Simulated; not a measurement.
# Cu2O2, r2SCAN +U: a self-consistent calculation at fixed positions

Program: an electronic-structure code (development build), plane waves with its own PAW datasets. The cell is a known structure type with other elements put in, at an estimated volume. It was generated, and needn't be a real material.

## Input

Lengths are in Å, energies in eV and positions fractional. Keys for the starting density, mixing and convergence are left out.

```yaml
crystal:
  lattice:
    - [4.21590283, 2.10795141, 2.10795141]
    - [2.10795141, 4.21590283, 2.10795141]
    - [2.10795141, 2.10795141, 4.21590283]
  symmetry: { detect: false, time_reversal: true }
  atoms:
    - { symbol: Cu, position: [0.0, 0.0, 0.0], spin: 1.0 }
    - { symbol: Cu, position: [0.5, 0.5, 0.5], spin: 1.0 }
    - { symbol: O, position: [0.25, 0.25, 0.25] }
    - { symbol: O, position: [0.75, 0.75, 0.75] }
kpoints:
  mp_grid: { grid: [7, 7, 7], shift: [0.5, 0.5, 0.5] }
magnetization:
  spin_polarized: true
scf:
  occupations: { method: fermi_dirac, width: 0.0411 }
hamiltonian:
  pseudopotentials: { kind: paw }
  xc: r2scan
  hubbard:
    projectors: all-electron-ortho-atomic
    sites: [{ species: Cu, l: d, u_eff: 6.58 }]
basis:
  ecutwfc: 500
```

## Result

- Free energy: -14394.5677 eV per cell, -3598.6419 eV per atom (its zero depends on the PAW datasets)
- Energy extrapolated to zero smearing: -14394.5677 eV per cell
- Valence electrons: 50
- k-points at the start of the run: 172
- Spin: collinear
- Total spin moment of the cell: about 0.0 μB

Electrons near each atom are the smooth valence density's integral over a sphere (radii in Å: Cu 1.40, O 0.95). The spheres may overlap, only waves up to 11 Å⁻¹ are summed, and the values aren't ionic charges. The spin moments are the program's own, from other spheres that don't overlap.

| Atom | Electrons | Spin moment, μB |
|---|---|---|
| Cu 1 | 18.59 | 0.77 |
| Cu 2 | 18.59 | -0.77 |
| O 3 | 5.73 | 0.00 |
| O 4 | 5.73 | 0.00 |

Long-wave Fourier components of the smooth valence density, as its integral over the cell times exp(-iG·r), in electrons:

| h k l | d, Å | Re | Im |
|---|---|---|---|
| 0 0 1 | 2.542 | 0.07 | 0.00 |
| 0 1 0 | 2.542 | -0.07 | 0.00 |
| 0 1 1 | 2.434 | 18.3 | 0.00 |
| 1 1 0 | 2.434 | 18.3 | 0.00 |
| 1 0 1 | 2.434 | 18.3 | 0.00 |
| 2 2 2 | 2.434 | 18.3 | 0.00 |
| 1 1 2 | 2.108 | 30.2 | 0.00 |
| 1 2 1 | 2.108 | 30.2 | 0.00 |
| 2 1 1 | 2.108 | 30.0 | 0.00 |
| 2 2 1 | 1.934 | -0.08 | 0.00 |
| 2 1 2 | 1.934 | 0.08 | 0.00 |
| 2 2 3 | 1.623 | 0.17 | 0.00 |
| 2 3 2 | 1.623 | -0.17 | 0.00 |
| 0 1 -1 | 1.490 | 20.7 | 0.00 |

This state isn't known to be the ground state.
